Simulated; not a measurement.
# Dy2Te2, PBE: a self-consistent calculation at fixed positions

Program: an electronic-structure code (development build), plane waves with its own PAW datasets. The cell matches entry 9008626 of the Crystallography Open Database, at 0.998 times its volume per atom.

## Input

Lengths are in Å, energies in eV and positions fractional. Keys for the starting density, mixing and convergence are left out.

```yaml
crystal:
  lattice:
    - [0.0, 3.04349306, 3.04349306]
    - [6.08698612, 0.0, 6.08698612]
    - [3.04349306, 3.04349306, 0.0]
  atoms:
    - { symbol: Dy, position: [0.0, 0.0, 0.0], spin: 5.0 }
    - { symbol: Dy, position: [0.0, 0.5, 0.0], spin: -5.0 }
    - { symbol: Te, position: [0.5, 0.25, 0.5] }
    - { symbol: Te, position: [0.5, 0.75, 0.5] }
kpoints:
  mp_grid: { grid: [5, 3, 5], shift: [0.5, 0.0, 0.5] }
magnetization:
  spin_polarized: true
scf:
  occupations: { method: fermi_dirac }
hamiltonian:
  pseudopotentials: { kind: paw }
  xc: pbe
basis:
  ecutwfc: 420
```

## Result

- Free energy: -35176.7012 eV per cell, -8794.1753 eV per atom (its zero depends on the PAW datasets)
- Energy extrapolated to zero smearing: -35176.5802 eV per cell
- Valence electrons: 72
- k-points at the start of the run: 38 (the crystal's symmetry wasn't imposed)
- Spin: collinear
- Total spin moment of the cell: about 0.0 μB

Electrons near each atom are the smooth valence density's integral over a sphere (radii in Å: Dy 1.40, Te 1.40). The spheres may overlap, only waves up to 11 Å⁻¹ are summed, and the values aren't ionic charges. The spin moments are the program's own, from other spheres that don't overlap.

| Atom | Electrons | Spin moment, μB |
|---|---|---|
| Dy 1 | 17.89 | 4.47 |
| Dy 2 | 17.89 | -4.47 |
| Te 3 | 14.34 | 0.00 |
| Te 4 | 14.34 | 0.00 |

Long-wave Fourier components of the smooth valence density, as its integral over the cell times exp(-iG·r), in electrons:

| h k l | d, Å | Re | Im |
|---|---|---|---|
| 0 0 1 | 3.514 | 6.55 | 0.00 |
| 0 2 0 | 3.514 | 6.55 | 0.00 |
| 1 0 0 | 3.514 | 6.55 | 0.00 |
| 1 2 1 | 3.514 | 6.56 | 0.00 |
| 0 2 1 | 3.043 | 44.6 | 0.00 |
| 1 0 1 | 3.043 | 44.6 | 0.00 |
| 1 2 0 | 3.043 | 44.6 | 0.00 |
| 1 4 1 | 2.152 | 32.0 | 0.00 |
| 2 2 1 | 2.152 | 32.0 | 0.00 |
| 0 2 -1 | 2.152 | 32.0 | 0.00 |
| 1 0 -1 | 2.152 | 32.0 | 0.00 |
| 1 2 2 | 2.152 | 32.0 | 0.00 |
| 1 -2 0 | 2.152 | 32.0 | 0.00 |
| 1 2 -1 | 1.835 | 5.03 | 0.00 |

This state isn't known to be the ground state. An open f shell has many self-consistent states, and a run often ends in a higher one.
